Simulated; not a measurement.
# Ga2, PBE: a self-consistent calculation at fixed positions

Program: an electronic-structure code (development build), plane waves with its own PAW datasets. The system is an isolated atom, molecule or cluster in a periodic box.

## Input

Lengths are in Å, energies in eV and positions fractional. Keys for the starting density, mixing and convergence are left out.

```yaml
crystal:
  lattice:
    - [10.498292, 0.0, 0.0]
    - [0.0, 11.764383, 0.0]
    - [0.0, 0.0, 10.032307]
  atoms:
    - { symbol: Ga, position: [0.534672987, 0.39994326, 0.474329566], spin: 1.0 }
    - { symbol: Ga, position: [0.465327013, 0.60005674, 0.525670434], spin: 1.0 }
kpoints:
  mp_grid: { grid: [1, 1, 1], shift: [0.0, 0.0, 0.0] }
magnetization:
  spin_polarized: true
scf:
  occupations: { method: gaussian, width: 0.0269 }
hamiltonian:
  pseudopotentials: { kind: paw }
  xc: pbe
basis:
  ecutwfc: 420
```

## Result

- Free energy: -7562.2723 eV per cell, -3781.1361 eV per atom (its zero depends on the PAW datasets)
- Energy extrapolated to zero smearing: -7562.2723 eV per cell
- Valence electrons: 26
- k-points at the start of the run: 1 (the crystal's symmetry wasn't imposed)
- Spin: collinear
- Total spin moment of the cell: about 2.0 μB

Electrons near each atom are the smooth valence density's integral over a sphere (radii in Å: Ga 1.40). The spheres may overlap, only waves up to 11 Å⁻¹ are summed, and the values aren't ionic charges. The spin moments are the program's own, from other spheres that don't overlap.

| Atom | Electrons | Spin moment, μB |
|---|---|---|
| Ga 1 | 11.64 | 0.23 |
| Ga 2 | 11.64 | 0.23 |

Long-wave Fourier components of the smooth valence density, as its integral over the cell times exp(-iG·r), in electrons:

| h k l | d, Å | Re | Im |
|---|---|---|---|
| 0 1 0 | 11.764 | -20.4 | 0.00 |
| 1 0 0 | 10.498 | -24.3 | -0.04 |
| 0 0 1 | 10.032 | -24.6 | -0.06 |
| 1 1 0 | 7.833 | 22.1 | 0.02 |
| 1 -1 0 | 7.833 | 16.1 | -0.04 |
| 0 1 1 | 7.634 | 17.0 | -0.05 |
| 0 1 -1 | 7.634 | 21.5 | -0.02 |
| 1 0 1 | 7.253 | 24.0 | 0.09 |
| 1 0 -1 | 7.253 | 22.2 | -0.01 |
| 1 1 1 | 6.174 | -19.6 | 0.01 |
| 1 1 -1 | 6.174 | -22.4 | 0.01 |
| 1 -1 1 | 6.174 | -18.1 | 0.04 |
| 1 -1 -1 | 6.174 | -12.4 | -0.04 |
| 0 2 0 | 5.882 | 7.16 | 0.00 |

This state isn't known to be the ground state.
